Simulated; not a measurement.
# Ce12Ru4, r2SCAN: a self-consistent calculation at fixed positions

Program: an electronic-structure code (development build), plane waves with its own PAW datasets. The cell is strained, with displaced atoms. It was generated, and needn't be a real material.

## Input

Lengths are in Å, energies in eV and positions fractional. Keys for the starting density, mixing and convergence are left out.

```yaml
crystal:
  lattice:
    - [7.35292775, -0.06695192, 0.17004344]
    - [-0.09118293, 9.88370381, 0.0299575]
    - [0.15071925, 0.01949683, 6.24950343]
  atoms:
    - { symbol: Ce, position: [0.1734488, 0.06003391, 0.66744218] }
    - { symbol: Ce, position: [0.32844124, 0.93271969, 0.17083963] }
    - { symbol: Ce, position: [0.67354868, 0.42997967, 0.82814646] }
    - { symbol: Ce, position: [0.82760825, 0.56436937, 0.32964077] }
    - { symbol: Ce, position: [0.82571004, 0.931796, 0.330244] }
    - { symbol: Ce, position: [0.675011, 0.06397591, 0.83408745] }
    - { symbol: Ce, position: [0.33125118, 0.56679258, 0.17223553] }
    - { symbol: Ce, position: [0.17271988, 0.43717691, 0.66939312] }
    - { symbol: Ce, position: [0.04300837, 0.25000401, 0.15031422] }
    - { symbol: Ce, position: [0.45633315, 0.74700375, 0.64153704] }
    - { symbol: Ce, position: [0.54259116, 0.24721341, 0.34706043] }
    - { symbol: Ce, position: [0.95221634, 0.74762188, 0.85253923] }
    - { symbol: Ru, position: [0.37084852, 0.24971627, 0.96331797] }
    - { symbol: Ru, position: [0.1245395, 0.74708464, 0.47183803] }
    - { symbol: Ru, position: [0.87306463, 0.25365838, 0.53209583] }
    - { symbol: Ru, position: [0.62040088, 0.74903328, 0.03671333] }
kpoints:
  mp_grid: { grid: [3, 2, 3], shift: [0.0, 0.0, 0.5] }
magnetization:
  spin_polarized: false
scf:
  occupations: { method: fermi_dirac }
  lower_state_search: standard
hamiltonian:
  pseudopotentials: { kind: paw }
  xc: r2scan
basis:
  ecutwfc: 500
```

## Result

- Free energy: -102641.5256 eV per cell, -6415.0953 eV per atom (its zero depends on the PAW datasets)
- Energy extrapolated to zero smearing: -102640.5712 eV per cell
- Valence electrons: 208
- k-points at the start of the run: 10
- Spin: not polarised

Electrons near each atom are the smooth valence density's integral over a sphere (radii in Å: Ce 1.40, Ru 1.40). The spheres may overlap, only waves up to 11 Å⁻¹ are summed, and the values aren't ionic charges.

| Atom | Electrons |
|---|---|
| Ce 1 | 9.33 |
| Ce 2 | 9.38 |
| Ce 3 | 9.38 |
| Ce 4 | 9.35 |
| Ce 5 | 9.35 |
| Ce 6 | 9.36 |
| Ce 7 | 9.39 |
| Ce 8 | 9.35 |
| Ce 9 | 9.50 |
| Ce 10 | 9.43 |
| Ce 11 | 9.42 |
| Ce 12 | 9.50 |
| Ru 13 | 15.28 |
| Ru 14 | 15.31 |
| Ru 15 | 15.30 |
| Ru 16 | 15.29 |

Long-wave Fourier components of the smooth valence density, as its integral over the cell times exp(-iG·r), in electrons:

| h k l | d, Å | Re | Im |
|---|---|---|---|
| 0 1 0 | 9.882 | -0.75 | 0.62 |
| 1 0 0 | 7.346 | -0.43 | 0.07 |
| 0 0 1 | 6.244 | -0.58 | -0.42 |
| 1 -1 0 | 5.949 | -0.92 | 0.32 |
| 1 1 0 | 5.844 | -0.05 | -0.48 |
| 0 1 1 | 5.295 | 8.44 | -0.95 |
| 0 1 -1 | 5.263 | -7.01 | -0.46 |
| 0 2 0 | 4.941 | -41.2 | 0.00 |
| 1 0 1 | 4.873 | -32.0 | 1.06 |
| 1 0 -1 | 4.650 | -32.5 | -0.74 |
| 1 -1 1 | 4.383 | 31.2 | 0.28 |
| 1 1 1 | 4.358 | -30.5 | 0.34 |
| 1 -1 -1 | 4.235 | 28.5 | 0.65 |
| 1 1 -1 | 4.181 | -27.9 | -0.50 |

This state isn't known to be the ground state.
